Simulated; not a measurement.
# V6Sb2, r2SCAN: a self-consistent calculation at fixed positions

Program: an electronic-structure code (development build), plane waves with its own PAW datasets. The cell is a known structure type with other elements put in, then strained and with its atoms displaced. It was generated, and needn't be a real material.

## Input

Lengths are in Å, energies in eV and positions fractional. Keys for the starting density, mixing and convergence are left out.

```yaml
crystal:
  lattice:
    - [5.740023, -0.016639, -0.053512]
    - [-2.884421, 5.011717, -0.00575]
    - [-0.042807, -0.030026, 4.622135]
  atoms:
    - { symbol: V, position: [0.800137, 0.648894, 0.224779] }
    - { symbol: V, position: [0.215901, 0.873726, 0.757649] }
    - { symbol: V, position: [0.249631, 0.145921, 0.216999] }
    - { symbol: V, position: [0.110422, 0.35844, 0.761809] }
    - { symbol: V, position: [0.830219, 0.205694, 0.296248] }
    - { symbol: V, position: [0.690687, 0.822243, 0.715712] }
    - { symbol: Sb, position: [0.276917, 0.595854, 0.287496] }
    - { symbol: Sb, position: [0.621411, 0.258554, 0.800553] }
kpoints:
  mp_grid: { grid: [4, 4, 4], shift: [0.5, 0.0, 0.5] }
magnetization:
  spin_polarized: false
scf:
  occupations: { method: gaussian, width: 0.0345 }
  lower_state_search: "off"
hamiltonian:
  pseudopotentials: { kind: paw }
  xc: r2scan
basis:
  ecutwfc: 500
```

## Result

- Free energy: -30497.3623 eV per cell, -3812.1703 eV per atom (its zero depends on the PAW datasets)
- Energy extrapolated to zero smearing: -30497.3600 eV per cell
- Valence electrons: 108
- k-points at the start of the run: 32
- Spin: not polarised

Electrons near each atom are the smooth valence density's integral over a sphere (radii in Å: V 1.40, Sb 1.40). The spheres may overlap, only waves up to 11 Å⁻¹ are summed, and the values aren't ionic charges.

| Atom | Electrons |
|---|---|
| V 1 | 12.11 |
| V 2 | 12.39 |
| V 3 | 12.25 |
| V 4 | 12.41 |
| V 5 | 12.47 |
| V 6 | 12.07 |
| Sb 7 | 13.54 |
| Sb 8 | 13.61 |

Long-wave Fourier components of the smooth valence density, as its integral over the cell times exp(-iG·r), in electrons:

| h k l | d, Å | Re | Im |
|---|---|---|---|
| 0 1 0 | 5.003 | -1.80 | -6.52 |
| 1 -1 0 | 4.991 | -4.06 | 3.81 |
| 1 0 0 | 4.966 | 4.78 | -2.02 |
| 0 0 1 | 4.621 | 0.78 | 0.28 |
| 1 0 -1 | 3.422 | 0.75 | 5.40 |
| 0 1 -1 | 3.417 | 1.31 | -13.7 |
| 1 -1 -1 | 3.408 | 0.41 | -2.65 |
| 1 -1 1 | 3.375 | 2.80 | -16.8 |
| 0 1 1 | 3.373 | -0.62 | 5.33 |
| 1 0 1 | 3.345 | -3.38 | -7.61 |
| 1 -2 0 | 2.891 | 0.42 | -20.5 |
| 1 1 0 | 2.876 | -3.02 | -2.73 |
| 2 -1 0 | 2.870 | 2.15 | 8.99 |
| 0 2 0 | 2.502 | -20.9 | -3.87 |

This state isn't known to be the ground state.
